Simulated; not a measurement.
# MnMg3F12K4, PBE +U: a self-consistent calculation at fixed positions

Program: an electronic-structure code (development build), plane waves with its own PAW datasets. The cell is a crystal's, with a point defect. It was generated, and needn't be a real material.

## Input

Lengths are in Å, energies in eV and positions fractional. Keys for the starting density, mixing and convergence are left out.

```yaml
crystal:
  lattice:
    - [4.04727077, 4.04727077, 0.0]
    - [-4.04727077, 4.04727077, 0.0]
    - [0.0, 0.0, 8.09454153]
  atoms:
    - { symbol: Mn, position: [0.0, 0.0, 0.0], spin: -4.23 }
    - { symbol: Mg, position: [0.0, 0.0, 0.5] }
    - { symbol: Mg, position: [0.5, 0.5, 0.0] }
    - { symbol: Mg, position: [0.5, 0.5, 0.5] }
    - { symbol: F, position: [0.266537679, 0.733462321, 0.0] }
    - { symbol: F, position: [0.25, 0.75, 0.5] }
    - { symbol: F, position: [0.733462321, 0.266537679, 0.0] }
    - { symbol: F, position: [0.75, 0.25, 0.5] }
    - { symbol: F, position: [0.266537679, 0.266537679, 0.0] }
    - { symbol: F, position: [0.25, 0.25, 0.5] }
    - { symbol: F, position: [0.733462321, 0.733462321, 0.0] }
    - { symbol: F, position: [0.75, 0.75, 0.5] }
    - { symbol: F, position: [0.0, 0.0, 0.266537679] }
    - { symbol: F, position: [0.0, 0.0, 0.733462321] }
    - { symbol: F, position: [0.5, 0.5, 0.25] }
    - { symbol: F, position: [0.5, 0.5, 0.75] }
    - { symbol: K, position: [0.5, 0.0, 0.25] }
    - { symbol: K, position: [0.5, 0.0, 0.75] }
    - { symbol: K, position: [0.0, 0.5, 0.25] }
    - { symbol: K, position: [0.0, 0.5, 0.75] }
kpoints:
  mp_grid: { grid: [3, 3, 3], shift: [0.5, 0.5, 0.5] }
magnetization:
  spin_polarized: true
scf:
  occupations: { method: fermi_dirac }
  lower_state_search: "off"
hamiltonian:
  pseudopotentials: { kind: paw }
  xc: pbe
  hubbard:
    projectors: all-electron-ortho-atomic
    sites: [{ species: Mn, l: d, u_eff: 5.38 }]
basis:
  ecutwfc: 420
```

## Result

- Free energy: -25549.3537 eV per cell, -1277.4677 eV per atom (its zero depends on the PAW datasets)
- Valence electrons: 165
- Spin: collinear
- Total spin moment of the cell: about -5.0 μB

Electrons near each atom are the smooth valence density's integral over a sphere (radii in Å: Mn 1.40, Mg 1.40, F 0.96, K 1.40). The spheres may overlap, only waves up to 11 Å⁻¹ are summed, and the values aren't ionic charges. The spin moments are the program's own, from other spheres that don't overlap.

| Atom | Electrons | Spin moment, μB |
|---|---|---|
| Mn 1 | 13.97 | -4.30 |
| Mg 2 | 10.08 | 0.00 |
| Mg 3 | 10.47 | 0.00 |
| Mg 4 | 9.70 | 0.00 |
| F 5 | 6.76 | -0.02 |
| F 6 | 6.75 | 0.00 |
| F 7 | 6.76 | -0.02 |
| F 8 | 6.75 | 0.00 |
| F 9 | 6.76 | -0.02 |
| F 10 | 6.75 | 0.00 |
| F 11 | 6.76 | -0.02 |
| F 12 | 6.75 | 0.00 |
| F 13 | 6.76 | -0.02 |
| F 14 | 6.76 | -0.02 |
| F 15 | 6.75 | 0.00 |
| F 16 | 6.75 | 0.00 |
| K 17 | 7.85 | 0.00 |
| K 18 | 7.85 | 0.00 |
| K 19 | 7.85 | 0.00 |
| K 20 | 7.85 | 0.00 |

Eigenvalues of the Hubbard occupation matrices (spin up; spin down):

- Mn 1 3d: 0.02 0.02 0.02 0.06 0.06; 1.00 1.00 1.00 1.00 1.00

Long-wave Fourier components of the smooth valence density, as its integral over the cell times exp(-iG·r), in electrons:

| h k l | d, Å | Re | Im |
|---|---|---|---|
| 0 0 1 | 8.095 | 3.20 | 0.00 |
| 0 1 0 | 5.724 | 1.56 | 0.00 |
| 1 0 0 | 5.724 | 1.56 | 0.00 |
| 0 1 1 | 4.673 | 0.07 | 0.00 |
| 0 1 -1 | 4.673 | 0.07 | 0.00 |
| 1 0 1 | 4.673 | 0.07 | 0.00 |
| 1 0 -1 | 4.673 | 0.07 | 0.00 |
| 1 1 0 | 4.047 | 35.5 | 0.00 |
| 1 -1 0 | 4.047 | 35.5 | 0.00 |
| 0 0 2 | 4.047 | 35.5 | 0.00 |
| 1 1 1 | 3.620 | 2.69 | 0.00 |
| 1 1 -1 | 3.620 | 2.69 | 0.00 |
| 1 -1 1 | 3.620 | 2.69 | 0.00 |
| 1 -1 -1 | 3.620 | 2.69 | 0.00 |

This state isn't known to be the ground state.
